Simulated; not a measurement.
# Br6Cr2Cs2, a composed functional: a self-consistent calculation at fixed positions

Program: an electronic-structure code (development build), plane waves with its own PAW datasets. The cell is strained, with displaced atoms. It was generated, and needn't be a real material.

## Input

Lengths are in Å, energies in eV and positions fractional. Keys for the starting density, mixing and convergence are left out.

```yaml
crystal:
  lattice:
    - [3.745367, 6.447338, 0.035031]
    - [-3.742611, 6.445747, -0.030567]
    - [0.056244, 0.00221, 6.450024]
  atoms:
    - { symbol: Br, position: [0.166198, 0.672179, 0.248032] }
    - { symbol: Br, position: [0.342819, 0.825992, 0.784208] }
    - { symbol: Br, position: [0.161839, 0.177912, 0.269287] }
    - { symbol: Br, position: [0.865548, 0.309446, 0.77983] }
    - { symbol: Br, position: [0.67528, 0.16845, 0.269794] }
    - { symbol: Br, position: [0.848968, 0.833542, 0.780457] }
    - { symbol: Cr, position: [0.008719, 0.027099, 0.991044] }
    - { symbol: Cr, position: [0.999846, 0.961689, 0.468158] }
    - { symbol: Cs, position: [0.346327, 0.323145, 0.739428] }
    - { symbol: Cs, position: [0.6886, 0.638948, 0.238845] }
kpoints:
  mp_grid: { grid: [3, 3, 3], shift: [0.5, 0.0, 0.5] }
magnetization:
  spin_polarized: false
scf:
  occupations: { method: fermi_dirac }
  lower_state_search: "off"
hamiltonian:
  pseudopotentials: { kind: paw }
  xc: { exchange: r2scan, correlation: pbe }
basis:
  ecutwfc: 500
```

## Result

- Free energy: -34899.3061 eV per cell, -3489.9306 eV per atom (its zero depends on the PAW datasets)
- Energy extrapolated to zero smearing: -34899.1206 eV per cell
- Valence electrons: 88
- k-points at the start of the run: 14
- Spin: not polarised

Electrons near each atom are the smooth valence density's integral over a sphere (radii in Å: Br 1.40, Cr 1.40, Cs 1.40). The spheres may overlap, only waves up to 11 Å⁻¹ are summed, and the values aren't ionic charges.

| Atom | Electrons |
|---|---|
| Br 1 | 6.22 |
| Br 2 | 6.15 |
| Br 3 | 6.14 |
| Br 4 | 6.24 |
| Br 5 | 6.17 |
| Br 6 | 6.15 |
| Cr 7 | 13.12 |
| Cr 8 | 13.01 |
| Cs 9 | 6.69 |
| Cs 10 | 6.70 |

Long-wave Fourier components of the smooth valence density, as its integral over the cell times exp(-iG·r), in electrons:

| h k l | d, Å | Re | Im |
|---|---|---|---|
| 1 0 0 | 6.476 | 26.1 | -0.55 |
| 0 1 0 | 6.473 | 23.4 | -0.39 |
| 0 0 1 | 6.449 | 2.37 | -2.04 |
| 1 1 0 | 6.447 | 24.2 | 0.01 |
| 1 0 1 | 4.605 | 2.79 | -1.67 |
| 0 1 -1 | 4.603 | -1.05 | -2.13 |
| 1 1 1 | 4.561 | 0.16 | -8.54 |
| 1 1 -1 | 4.558 | 1.43 | -4.93 |
| 0 1 1 | 4.535 | 1.65 | -1.90 |
| 1 0 -1 | 4.535 | -1.12 | 2.64 |
| 1 -1 0 | 3.744 | 21.1 | -1.35 |
| 2 1 0 | 3.728 | 20.7 | -0.72 |
| 1 2 0 | 3.727 | 19.4 | 2.46 |
| 1 -1 1 | 3.263 | -2.22 | 2.59 |

This state isn't known to be the ground state.
